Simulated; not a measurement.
# PbGeSe4Li2, r2SCAN: a self-consistent calculation at fixed positions

Program: an electronic-structure code (development build), plane waves with its own PAW datasets. The cell is a known structure type with other elements put in, then strained and with its atoms displaced. It was generated, and needn't be a real material.

## Input

Lengths are in Å, energies in eV and positions fractional. Keys for the starting density, mixing and convergence are left out.

```yaml
crystal:
  lattice:
    - [-3.412954, 3.548397, 3.89782]
    - [3.412013, -3.427946, 3.795793]
    - [3.344285, 3.359277, -3.796584]
  atoms:
    - { symbol: Pb, position: [0.992144, 0.978996, 0.995348] }
    - { symbol: Ge, position: [0.533896, 0.558898, 0.977549] }
    - { symbol: Se, position: [0.455236, 0.465678, 0.552546] }
    - { symbol: Se, position: [0.552681, 0.17775, 0.022125] }
    - { symbol: Se, position: [0.816456, 0.838443, 0.372503] }
    - { symbol: Se, position: [0.188352, 0.546276, 0.015984] }
    - { symbol: Li, position: [0.791991, 0.251942, 0.558469] }
    - { symbol: Li, position: [0.255726, 0.748485, 0.482553] }
kpoints:
  mp_grid: { grid: [4, 4, 4], shift: [0.5, 0.0, 0.0] }
magnetization:
  spin_polarized: false
scf:
  occupations: { method: gaussian, width: 0.1632 }
  lower_state_search: "off"
hamiltonian:
  pseudopotentials: { kind: paw }
  xc: r2scan
basis:
  ecutwfc: 500
```

## Result

- Free energy: -38550.9226 eV per cell, -4818.8653 eV per atom (its zero depends on the PAW datasets)
- Energy extrapolated to zero smearing: -38550.9226 eV per cell
- Valence electrons: 98
- k-points at the start of the run: 32
- Spin: not polarised

Electrons near each atom are the smooth valence density's integral over a sphere (radii in Å: Pb 1.40, Ge 1.40, Se 1.40, Li 1.40). The spheres may overlap, only waves up to 11 Å⁻¹ are summed, and the values aren't ionic charges.

| Atom | Electrons |
|---|---|
| Pb 1 | 11.79 |
| Ge 2 | 13.76 |
| Se 3 | 15.18 |
| Se 4 | 15.03 |
| Se 5 | 15.48 |
| Se 6 | 15.22 |
| Li 7 | 2.76 |
| Li 8 | 2.73 |

Long-wave Fourier components of the smooth valence density, as its integral over the cell times exp(-iG·r), in electrons:

| h k l | d, Å | Re | Im |
|---|---|---|---|
| 1 0 0 | 5.217 | -16.0 | 3.47 |
| 0 1 0 | 5.076 | -13.8 | 5.99 |
| 1 0 -1 | 5.075 | -8.63 | -2.08 |
| 0 1 -1 | 5.062 | -8.26 | 2.13 |
| 1 -1 0 | 4.878 | 26.4 | 5.40 |
| 0 0 1 | 4.781 | 22.3 | -6.06 |
| 1 1 -1 | 3.845 | -3.73 | -2.63 |
| 1 -1 1 | 3.452 | -12.7 | -2.18 |
| 1 -1 -1 | 3.378 | -13.2 | 0.84 |
| 2 0 -1 | 3.052 | 14.2 | -39.1 |
| 1 1 0 | 3.028 | 20.1 | 31.6 |
| 0 2 -1 | 2.989 | 9.56 | -37.5 |
| 1 1 -2 | 2.966 | 23.1 | 30.1 |
| 2 -1 0 | 2.902 | 4.73 | 21.3 |

This state isn't known to be the ground state.
